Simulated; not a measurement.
# K4O6Te2, a composed functional: a self-consistent calculation at fixed positions

Program: an electronic-structure code (development build), plane waves with its own PAW datasets. The cell matches entry 2107217 of the Crystallography Open Database, at 1.033 times its volume per atom.

## Input

Lengths are in Å, energies in eV and positions fractional. Keys for the starting density, mixing and convergence are left out.

```yaml
crystal:
  lattice:
    - [3.173515, 5.496685, 0.0]
    - [-3.173515, 5.496685, 0.0]
    - [0.0, 0.0, 7.145588]
  atoms:
    - { symbol: K, position: [0.0, 0.0, 0.0] }
    - { symbol: O, position: [0.269, 0.1126, 0.2595] }
    - { symbol: O, position: [0.6184, 0.269, 0.2595] }
    - { symbol: O, position: [0.1126, 0.6184, 0.2595] }
    - { symbol: O, position: [0.731, 0.8874, 0.7405] }
    - { symbol: O, position: [0.3816, 0.731, 0.7405] }
    - { symbol: O, position: [0.8874, 0.3816, 0.7405] }
    - { symbol: K, position: [0.3333, 0.3334, 0.6246] }
    - { symbol: K, position: [0.6667, 0.6666, 0.3754] }
    - { symbol: Te, position: [0.3333, 0.3334, 0.14428] }
    - { symbol: Te, position: [0.6667, 0.6666, 0.85572] }
    - { symbol: K, position: [0.0, 0.0, 0.5] }
kpoints:
  mp_grid: { grid: [4, 4, 3], shift: [0.0, 0.0, 0.5] }
magnetization:
  spin_polarized: false
scf:
  occupations: { method: fermi_dirac }
  lower_state_search: "off"
hamiltonian:
  pseudopotentials: { kind: paw }
  xc: { exchange: { b88: 0.16, pbe: 0.84 }, correlation: lda }
basis:
  ecutwfc: 420
```

## Result

- Free energy: -23778.2615 eV per cell, -1981.5218 eV per atom (its zero depends on the PAW datasets)
- Energy extrapolated to zero smearing: -23778.2615 eV per cell
- Valence electrons: 104
- k-points at the start of the run: 26
- Spin: not polarised

Electrons near each atom are the smooth valence density's integral over a sphere (radii in Å: K 1.40, O 0.95, Te 1.40). The spheres may overlap, only waves up to 11 Å⁻¹ are summed, and the values aren't ionic charges.

| Atom | Electrons |
|---|---|
| K 1 | 7.86 |
| O 2 | 5.74 |
| O 3 | 5.74 |
| O 4 | 5.74 |
| O 5 | 5.74 |
| O 6 | 5.74 |
| O 7 | 5.74 |
| K 8 | 7.84 |
| K 9 | 7.84 |
| Te 10 | 15.08 |
| Te 11 | 15.08 |
| K 12 | 7.86 |

Long-wave Fourier components of the smooth valence density, as its integral over the cell times exp(-iG·r), in electrons:

| h k l | d, Å | Re | Im |
|---|---|---|---|
| 0 0 1 | 7.146 | 4.15 | 0.00 |
| 0 1 0 | 5.497 | -6.81 | 0.00 |
| 1 0 0 | 5.497 | -6.79 | 0.00 |
| 1 1 0 | 5.497 | -6.79 | 0.00 |
| 0 1 1 | 4.357 | -21.0 | 0.00 |
| 0 1 -1 | 4.357 | 15.8 | 0.00 |
| 1 0 1 | 4.357 | -21.0 | 0.00 |
| 1 0 -1 | 4.357 | 15.8 | 0.00 |
| 1 1 1 | 4.357 | 15.8 | 0.00 |
| 1 1 -1 | 4.357 | -21.0 | 0.00 |
| 0 0 2 | 3.573 | -23.2 | 0.00 |
| 1 -1 0 | 3.174 | 30.9 | 0.00 |
| 1 2 0 | 3.174 | 30.9 | 0.00 |
| 2 1 0 | 3.174 | 30.9 | 0.00 |

This state isn't known to be the ground state.
